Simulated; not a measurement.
# Sn2Hf2Pd2, PBE: a self-consistent calculation at fixed positions

Program: an electronic-structure code (development build), plane waves with its own PAW datasets. The cell is strained, with displaced atoms. It was generated, and needn't be a real material.

## Input

Lengths are in Å, energies in eV and positions fractional. Keys for the starting density, mixing and convergence are left out.

```yaml
crystal:
  lattice:
    - [-3.151613, 0.033167, 3.183872]
    - [3.115662, 0.040668, 3.147922]
    - [0.007502, 6.354818, 0.073835]
  atoms:
    - { symbol: Sn, position: [0.923714, 0.005109, 0.483104] }
    - { symbol: Sn, position: [0.469866, 0.506307, 0.040584] }
    - { symbol: Hf, position: [0.966992, 0.005839, 0.002634] }
    - { symbol: Hf, position: [0.531348, 0.501332, 0.512099] }
    - { symbol: Pd, position: [0.997718, 0.559045, 0.225091] }
    - { symbol: Pd, position: [0.506178, 0.978701, 0.763433] }
kpoints:
  mp_grid: { grid: [4, 4, 3], shift: [0.5, 0.0, 0.0] }
magnetization:
  spin_polarized: false
scf:
  occupations: { method: fermi_dirac }
  lower_state_search: "off"
hamiltonian:
  pseudopotentials: { kind: paw }
  xc: pbe
basis:
  ecutwfc: 420
```

## Result

- Free energy: -57439.1436 eV per cell, -9573.1906 eV per atom (its zero depends on the PAW datasets)
- Energy extrapolated to zero smearing: -57439.1326 eV per cell
- Valence electrons: 116
- k-points at the start of the run: 24
- Spin: not polarised

Electrons near each atom are the smooth valence density's integral over a sphere (radii in Å: Sn 1.40, Hf 1.40, Pd 1.40). The spheres may overlap, only waves up to 11 Å⁻¹ are summed, and the values aren't ionic charges.

| Atom | Electrons |
|---|---|
| Sn 1 | 12.52 |
| Sn 2 | 12.57 |
| Hf 3 | 24.07 |
| Hf 4 | 23.94 |
| Pd 5 | 17.84 |
| Pd 6 | 17.63 |

Long-wave Fourier components of the smooth valence density, as the integral over the cell of the density times exp(-iG·r), in electrons:

| h k l | d, Å | Re | Im |
|---|---|---|---|
| 0 0 1 | 6.354 | 3.65 | -2.80 |
| 1 0 0 | 4.479 | -1.05 | 12.2 |
| 0 1 0 | 4.428 | 0.87 | 6.76 |
| 1 0 1 | 3.687 | 21.0 | -32.7 |
| 0 1 1 | 3.664 | 22.3 | 25.8 |
| 1 0 -1 | 3.636 | 22.0 | 20.8 |
| 0 1 -1 | 3.603 | 16.2 | -24.1 |
| 0 0 2 | 3.177 | 28.0 | -7.41 |
| 1 1 0 | 3.165 | 27.9 | 7.45 |
| 1 -1 0 | 3.134 | 27.4 | 4.53 |
| 1 1 1 | 2.860 | 3.93 | 2.13 |
| 1 -1 -1 | 2.813 | 2.83 | 6.93 |
| 1 -1 1 | 2.807 | -6.94 | 2.19 |
| 1 1 -1 | 2.807 | -7.69 | 7.02 |

This state isn't known to be the ground state.
